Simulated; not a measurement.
# C2S4, PBE0: a self-consistent calculation at fixed positions

Program: an electronic-structure code (development build), plane waves with its own PAW datasets. The cell matches entry 1506830 of the Crystallography Open Database, at 0.998 times its volume per atom.

## Input

Lengths are in Å, energies in eV and positions fractional. Keys for the starting density, mixing and convergence are left out.

```yaml
crystal:
  lattice:
    - [2.905576, 2.605595, 0.0]
    - [2.905576, -2.605595, 0.0]
    - [0.0, 0.0, -8.040422]
  atoms:
    - { symbol: C, position: [0.0, 0.0, 0.0] }
    - { symbol: C, position: [0.5, 0.5, 0.5] }
    - { symbol: S, position: [0.2237, 0.7763, 0.8732] }
    - { symbol: S, position: [0.2763, 0.7237, 0.3732] }
    - { symbol: S, position: [0.7763, 0.2237, 0.1268] }
    - { symbol: S, position: [0.7237, 0.2763, 0.6268] }
kpoints:
  mp_grid: { grid: [3, 3, 2], shift: [0, 0, 0] }
magnetization:
  spin_polarized: false
scf:
  occupations: { method: fermi_dirac }
hamiltonian:
  pseudopotentials: { kind: paw }
  xc: pbe0
basis:
  ecutwfc: 420
```

## Result

The hybrid ran on the mesh above. Its free energy and density were then corrected to a 5×5×3 mesh, by adding the change that a PBE run showed between the two meshes.

- Free energy: -4110.1281 eV per cell, -685.0214 eV per atom (its zero depends on the PAW datasets)
- Valence electrons: 32
- k-points at the start of the run: 8
- Spin: not polarised

Electrons near each atom are the smooth valence density's integral over a sphere (radii in Å: C 1.06, S 1.32). The spheres may overlap, only waves up to 11 Å⁻¹ are summed, and the values aren't ionic charges.

| Atom | Electrons |
|---|---|
| C 1 | 4.32 |
| C 2 | 4.32 |
| S 3 | 5.74 |
| S 4 | 5.74 |
| S 5 | 5.74 |
| S 6 | 5.74 |

Long-wave Fourier components of the smooth valence density, as its integral over the cell times exp(-iG·r), in electrons:

| h k l | d, Å | Re | Im |
|---|---|---|---|
| 0 0 2 | 4.020 | 5.54 | 0.00 |
| 0 1 1 | 3.494 | 6.67 | 0.00 |
| 0 1 -1 | 3.494 | 6.67 | 0.00 |
| 1 0 1 | 3.494 | 6.67 | 0.00 |
| 1 0 -1 | 3.494 | 6.67 | 0.00 |
| 1 1 0 | 2.906 | 13.8 | 0.00 |
| 0 1 2 | 2.792 | -8.89 | 0.00 |
| 0 1 -2 | 2.792 | 8.89 | 0.00 |
| 1 0 2 | 2.792 | 8.89 | 0.00 |
| 1 0 -2 | 2.792 | -8.89 | 0.00 |
| 1 -1 0 | 2.606 | -3.59 | 0.00 |
| 1 -1 1 | 2.479 | 1.97 | 0.00 |
| 1 -1 -1 | 2.479 | -1.97 | 0.00 |
| 1 1 2 | 2.355 | 3.32 | 0.00 |

This state isn't known to be the ground state.
